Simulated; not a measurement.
# Mg2Ge2Ba, PBE: a self-consistent calculation at fixed positions

Program: an electronic-structure code (development build), plane waves with its own PAW datasets. The cell matches entry 7222655 of the Crystallography Open Database, at 0.988 times its volume per atom.

## Input

Lengths are in Å, energies in eV and positions fractional. Keys for the starting density, mixing and convergence are left out.

```yaml
crystal:
  lattice:
    - [0.0, 4.65142, 0.0]
    - [4.65142, 0.0, 0.0]
    - [2.32571, 2.32571, -5.642462]
  atoms:
    - { symbol: Mg, position: [0.75, 0.25, 0.5] }
    - { symbol: Mg, position: [0.25, 0.75, 0.5] }
    - { symbol: Ge, position: [0.386, 0.386, 0.228] }
    - { symbol: Ge, position: [0.614, 0.614, 0.772] }
    - { symbol: Ba, position: [0.0, 0.0, 0.0] }
kpoints:
  mp_grid: { grid: [4, 4, 3], shift: [0.5, 0.5, 0.5] }
magnetization:
  spin_polarized: false
scf:
  occupations: { method: fermi_dirac }
  lower_state_search: "off"
hamiltonian:
  pseudopotentials: { kind: paw }
  xc: pbe
basis:
  ecutwfc: 420
```

## Result

- Free energy: -18389.5581 eV per cell, -3677.9116 eV per atom (its zero depends on the PAW datasets)
- Energy extrapolated to zero smearing: -18389.5408 eV per cell
- Valence electrons: 58
- k-points at the start of the run: 16
- Spin: not polarised

Electrons near each atom are the smooth valence density's integral over a sphere (radii in Å: Mg 1.40, Ge 1.40, Ba 1.40). The spheres may overlap, only waves up to 11 Å⁻¹ are summed, and the values aren't ionic charges.

| Atom | Electrons |
|---|---|
| Mg 1 | 8.98 |
| Mg 2 | 8.98 |
| Ge 3 | 12.97 |
| Ge 4 | 12.97 |
| Ba 5 | 7.37 |

Long-wave Fourier components of the smooth valence density, as its integral over the cell times exp(-iG·r), in electrons:

| h k l | d, Å | Re | Im |
|---|---|---|---|
| 0 0 1 | 5.643 | -7.11 | 0.00 |
| 0 1 0 | 4.300 | -11.7 | 0.00 |
| 0 1 1 | 4.300 | -11.8 | 0.00 |
| 1 0 0 | 4.300 | -11.7 | 0.00 |
| 1 0 1 | 4.300 | -11.8 | 0.00 |
| 1 1 1 | 3.289 | 9.54 | 0.00 |
| 1 -1 0 | 3.289 | 9.53 | 0.00 |
| 0 1 2 | 2.925 | 13.8 | 0.00 |
| 0 1 -1 | 2.925 | 13.8 | 0.00 |
| 1 0 2 | 2.925 | 13.8 | 0.00 |
| 1 0 -1 | 2.925 | 13.8 | 0.00 |
| 1 1 0 | 2.841 | 19.5 | 0.00 |
| 1 1 2 | 2.841 | 19.4 | 0.00 |
| 1 -1 1 | 2.841 | 19.5 | 0.00 |

This state isn't known to be the ground state.
